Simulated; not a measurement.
# RbH2Hg3Pd3, r2SCAN: a self-consistent calculation at fixed positions

Program: an electronic-structure code (development build), plane waves with its own PAW datasets. The cell is a stack of two films. It was generated, and needn't be a real material.

## Input

Lengths are in Å, energies in eV and positions fractional. Keys for the starting density, mixing and convergence are left out.

```yaml
crystal:
  lattice:
    - [3.689217, 0.059904, 0.016498]
    - [1.120902, 3.550132, -0.023033]
    - [0.05686, -0.094024, 12.036044]
  atoms:
    - { symbol: Rb, position: [0.752903, 0.860178, 0.143814] }
    - { symbol: H, position: [0.136258, 0.159906, 0.231162] }
    - { symbol: H, position: [0.437761, 0.557045, 0.071778] }
    - { symbol: Hg, position: [0.656098, 0.694841, 0.383448] }
    - { symbol: Hg, position: [0.651183, 0.68783, 0.607735] }
    - { symbol: Hg, position: [0.665557, 0.636887, 0.824495] }
    - { symbol: Pd, position: [0.190464, 0.142232, 0.494534] }
    - { symbol: Pd, position: [0.147174, 0.163782, 0.719691] }
    - { symbol: Pd, position: [0.169206, 0.142477, 0.930883] }
kpoints:
  mp_grid: { grid: [5, 5, 2], shift: [0.0, 0.0, 0.5] }
magnetization:
  spin_polarized: false
scf:
  occupations: { method: fermi_dirac }
  lower_state_search: "off"
hamiltonian:
  pseudopotentials: { kind: paw }
  xc: r2scan
basis:
  ecutwfc: 500
```

## Result

- Free energy: -65744.6932 eV per cell, -7304.9659 eV per atom (its zero depends on the PAW datasets)
- Energy extrapolated to zero smearing: -65744.6243 eV per cell
- Valence electrons: 125
- k-points at the start of the run: 25
- Spin: not polarised

Electrons near each atom are the smooth valence density's integral over a sphere (radii in Å: Rb 1.40, H 0.66, Hg 1.40, Pd 1.40). The spheres may overlap, only waves up to 11 Å⁻¹ are summed, and the values aren't ionic charges.

| Atom | Electrons |
|---|---|
| Rb 1 | 7.61 |
| H 2 | 0.58 |
| H 3 | 0.60 |
| Hg 4 | 18.74 |
| Hg 5 | 18.97 |
| Hg 6 | 18.96 |
| Pd 7 | 17.56 |
| Pd 8 | 17.67 |
| Pd 9 | 17.31 |

Long-wave Fourier components of the smooth valence density, as its integral over the cell times exp(-iG·r), in electrons:

| h k l | d, Å | Re | Im |
|---|---|---|---|
| 0 0 1 | 12.034 | -19.4 | 32.3 |
| 0 0 2 | 6.017 | 4.66 | 13.9 |
| 0 0 3 | 4.011 | -7.23 | -3.26 |
| 0 1 0 | 3.531 | 6.70 | 8.72 |
| 1 0 0 | 3.500 | -4.22 | 5.15 |
| 0 1 -1 | 3.403 | -5.67 | -8.22 |
| 0 1 1 | 3.374 | 11.0 | -10.4 |
| 1 0 1 | 3.373 | 15.0 | -1.86 |
| 1 0 -1 | 3.348 | 0.32 | -9.07 |
| 0 1 -2 | 3.067 | 9.43 | -3.09 |
| 1 0 2 | 3.043 | 1.55 | -15.2 |
| 0 1 2 | 3.025 | 7.38 | -11.9 |
| 0 0 4 | 3.009 | -12.5 | 8.17 |
| 1 0 -2 | 3.007 | 2.12 | -9.95 |

This state isn't known to be the ground state.
